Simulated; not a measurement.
# Hg2La2Cs2Se6, a composed functional: a self-consistent calculation at fixed positions

Program: an electronic-structure code (development build), plane waves with its own PAW datasets. The cell is a slab in vacuum. It was generated, and needn't be a real material.

## Input

Lengths are in Å, energies in eV and positions fractional. Keys for the starting density, mixing and convergence are left out.

```yaml
crystal:
  lattice:
    - [14.011682, 0.0, 0.0]
    - [0.69418, 4.338545, 0.0]
    - [0.0, 0.0, 22.70117751]
  atoms:
    - { symbol: Hg, position: [0.70062, 0.489723, 0.39800452] }
    - { symbol: Hg, position: [0.091462, 0.340581, 0.50720953] }
    - { symbol: La, position: [0.909588, 0.871464, 0.45023171] }
    - { symbol: La, position: [0.23741, 0.698525, 0.59415501] }
    - { symbol: Cs, position: [0.551185, 0.040674, 0.53192319] }
    - { symbol: Cs, position: [0.216817, 0.77077, 0.37442992] }
    - { symbol: Se, position: [0.764744, 0.460082, 0.49995853] }
    - { symbol: Se, position: [0.272293, 0.206255, 0.49313555] }
    - { symbol: Se, position: [0.002876, 0.296021, 0.39259223] }
    - { symbol: Se, position: [0.506421, 0.582896, 0.39226109] }
    - { symbol: Se, position: [0.440933, 0.609374, 0.62557008] }
    - { symbol: Se, position: [0.017291, 0.831287, 0.55094408] }
kpoints:
  mp_grid: { grid: [2, 4, 1], shift: [0.0, 0.5, 0.0] }
magnetization:
  spin_polarized: false
scf:
  occupations: { method: fermi_dirac }
  lower_state_search: "off"
hamiltonian:
  pseudopotentials: { kind: paw }
  xc: { exchange: rpbe, correlation: none }
efield:
  axis: 3
  dipole_correction: true
basis:
  ecutwfc: 420
```

## Result

- Free energy: -83526.3045 eV per cell, -6960.5254 eV per atom (its zero depends on the PAW datasets)
- Energy extrapolated to zero smearing: -83526.2076 eV per cell
- Valence electrons: 176
- k-points at the start of the run: 4
- Spin: not polarised

Electrons near each atom are the smooth valence density's integral over a sphere (radii in Å: Hg 1.40, La 1.40, Cs 1.40, Se 1.40). The spheres may overlap, only waves up to 11 Å⁻¹ are summed, and the values aren't ionic charges.

| Atom | Electrons |
|---|---|
| Hg 1 | 18.54 |
| Hg 2 | 18.72 |
| La 3 | 8.23 |
| La 4 | 8.14 |
| Cs 5 | 6.68 |
| Cs 6 | 6.66 |
| Se 7 | 15.03 |
| Se 8 | 15.02 |
| Se 9 | 15.09 |
| Se 10 | 14.75 |
| Se 11 | 14.88 |
| Se 12 | 15.18 |

Long-wave Fourier components of the smooth valence density, as its integral over the cell times exp(-iG·r), in electrons:

| h k l | d, Å | Re | Im |
|---|---|---|---|
| 0 0 1 | 22.701 | -152 | -17.0 |
| 1 0 0 | 13.836 | 13.5 | -9.05 |
| 1 0 1 | 11.814 | -0.71 | 1.09 |
| 1 0 -1 | 11.814 | -33.9 | 13.3 |
| 0 0 2 | 11.351 | 94.1 | 25.2 |
| 1 0 2 | 8.775 | -0.89 | 3.10 |
| 1 0 -2 | 8.775 | 52.6 | -10.0 |
| 0 0 3 | 7.567 | -30.6 | -20.3 |
| 2 0 0 | 6.918 | 13.8 | -15.2 |
| 1 0 3 | 6.639 | -5.56 | 1.58 |
| 1 0 -3 | 6.639 | -59.0 | 1.79 |
| 2 0 1 | 6.617 | -19.8 | 18.0 |
| 2 0 -1 | 6.617 | 1.81 | 11.6 |
| 2 0 2 | 5.907 | 10.3 | -18.2 |

This state isn't known to be the ground state.
